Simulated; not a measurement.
# CeN, r2SCAN: a self-consistent calculation at fixed positions

Program: an electronic-structure code (development build), plane waves with its own PAW datasets. The cell is a known structure type with other elements put in, then strained and with its atoms displaced. It was generated, and needn't be a real material.

## Input

Lengths are in Å, energies in eV and positions fractional. Keys for the starting density, mixing and convergence are left out.

```yaml
crystal:
  lattice:
    - [-0.038993, 2.630185, 2.647746]
    - [2.670495, -0.031508, 2.640261]
    - [2.669374, 2.621578, -0.030387]
  atoms:
    - { symbol: Ce, position: [0.975022, 0.014287, 0.039003] }
    - { symbol: "N", position: [0.517055, 0.464513, 0.49406] }
kpoints:
  mp_grid: { grid: [6, 6, 6], shift: [0.0, 0.5, 0.5] }
magnetization:
  spin_polarized: true
scf:
  occupations: { method: fermi_dirac }
hamiltonian:
  pseudopotentials: { kind: paw }
  xc: r2scan
basis:
  ecutwfc: 500
```

## Result

- Free energy: -6977.6752 eV per cell, -3488.8376 eV per atom (its zero depends on the PAW datasets)
- Energy extrapolated to zero smearing: -6977.6530 eV per cell
- Valence electrons: 17
- k-points at the start of the run: 108
- Spin: collinear
- Total spin moment of the cell: about 0.9 μB

Electrons near each atom are the smooth valence density's integral over a sphere (radii in Å: Ce 1.40, N 1.02). The spheres may overlap, only waves up to 11 Å⁻¹ are summed, and the values aren't ionic charges. The spin moments are the program's own, from other spheres that don't overlap.

| Atom | Electrons | Spin moment, μB |
|---|---|---|
| Ce 1 | 9.29 | 0.81 |
| N 2 | 4.73 | -0.06 |

Long-wave Fourier components of the smooth valence density, as the integral over the cell of the density times exp(-iG·r), in electrons:

| h k l | d, Å | Re | Im |
|---|---|---|---|
| 1 0 0 | 3.096 | 1.17 | 1.16 |
| 0 1 0 | 3.085 | 1.26 | -1.25 |
| 0 0 1 | 3.083 | 1.04 | -1.31 |
| 1 1 1 | 3.036 | 1.09 | -1.39 |
| 0 1 1 | 2.689 | 6.61 | -0.38 |
| 1 1 0 | 2.659 | 6.78 | 0.61 |
| 1 0 1 | 2.641 | 6.71 | -0.54 |
| 1 0 -1 | 1.904 | 2.87 | 0.21 |
| 1 -1 0 | 1.899 | 2.82 | -0.29 |
| 0 1 -1 | 1.882 | 2.83 | 0.50 |
| 1 2 1 | 1.877 | 2.67 | 0.35 |
| 1 1 2 | 1.870 | 2.66 | -0.11 |
| 2 1 1 | 1.866 | 2.77 | 0.06 |
| 1 -1 -1 | 1.629 | -0.88 | 0.58 |

This state isn't known to be the ground state. An open f shell has many self-consistent states, and a run often ends in a higher one.
